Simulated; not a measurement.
# La2Ge2Au2, r2SCAN: a self-consistent calculation at fixed positions

Program: an electronic-structure code (development build), plane waves with its own PAW datasets. The cell is a known structure type with other elements put in, at an estimated volume. It was generated, and needn't be a real material.

## Input

Lengths are in Å, energies in eV and positions fractional. Keys for the starting density, mixing and convergence are left out.

```yaml
crystal:
  lattice:
    - [2.332254, 4.039582, 0.0]
    - [-2.332254, 4.039582, 0.0]
    - [0.0, 0.0, 7.411979]
  atoms:
    - { symbol: La, position: [0.0, 0.0, 0.0012] }
    - { symbol: La, position: [0.0, 0.0, 0.5012] }
    - { symbol: Ge, position: [0.3333, 0.3334, 0.298] }
    - { symbol: Ge, position: [0.6666, 0.6667, 0.798] }
    - { symbol: Au, position: [0.3333, 0.3334, 0.7] }
    - { symbol: Au, position: [0.6666, 0.6667, 0.2] }
kpoints:
  mp_grid: { grid: [5, 5, 3], shift: [0.0, 0.0, 0.5] }
magnetization:
  spin_polarized: false
scf:
  occupations: { method: fermi_dirac, width: 0.036 }
  lower_state_search: "off"
hamiltonian:
  pseudopotentials: { kind: paw }
  xc: r2scan
basis:
  ecutwfc: 500
```

## Result

- Free energy: -47467.5761 eV per cell, -7911.2627 eV per atom (its zero depends on the PAW datasets)
- Energy extrapolated to zero smearing: -47467.5750 eV per cell
- Valence electrons: 88
- k-points at the start of the run: 24
- Spin: not polarised

Electrons near each atom are the smooth valence density's integral over a sphere (radii in Å: La 1.40, Ge 1.40, Au 1.40). The spheres may overlap, only waves up to 11 Å⁻¹ are summed, and the values aren't ionic charges.

| Atom | Electrons |
|---|---|
| La 1 | 8.20 |
| La 2 | 8.20 |
| Ge 3 | 12.95 |
| Ge 4 | 12.95 |
| Au 5 | 17.89 |
| Au 6 | 17.89 |

Long-wave Fourier components of the smooth valence density, as its integral over the cell times exp(-iG·r), in electrons:

| h k l | d, Å | Re | Im |
|---|---|---|---|
| 0 1 0 | 4.040 | -13.8 | 0.01 |
| 1 0 0 | 4.040 | -13.8 | -0.01 |
| 1 1 0 | 4.040 | -13.7 | 0.00 |
| 0 0 2 | 3.706 | -29.2 | -4.03 |
| 0 1 1 | 3.547 | 4.50 | 12.7 |
| 0 1 -1 | 3.547 | -4.49 | 12.7 |
| 1 0 1 | 3.547 | 4.49 | 12.7 |
| 1 0 -1 | 3.547 | -4.50 | 12.7 |
| 1 1 1 | 3.547 | -4.50 | -12.7 |
| 1 1 -1 | 3.547 | 4.50 | -12.7 |
| 0 1 2 | 2.731 | 22.8 | 0.96 |
| 0 1 -2 | 2.731 | 22.8 | -0.97 |
| 1 0 2 | 2.731 | 22.8 | 0.97 |
| 1 0 -2 | 2.731 | 22.8 | -0.96 |

This state isn't known to be the ground state.
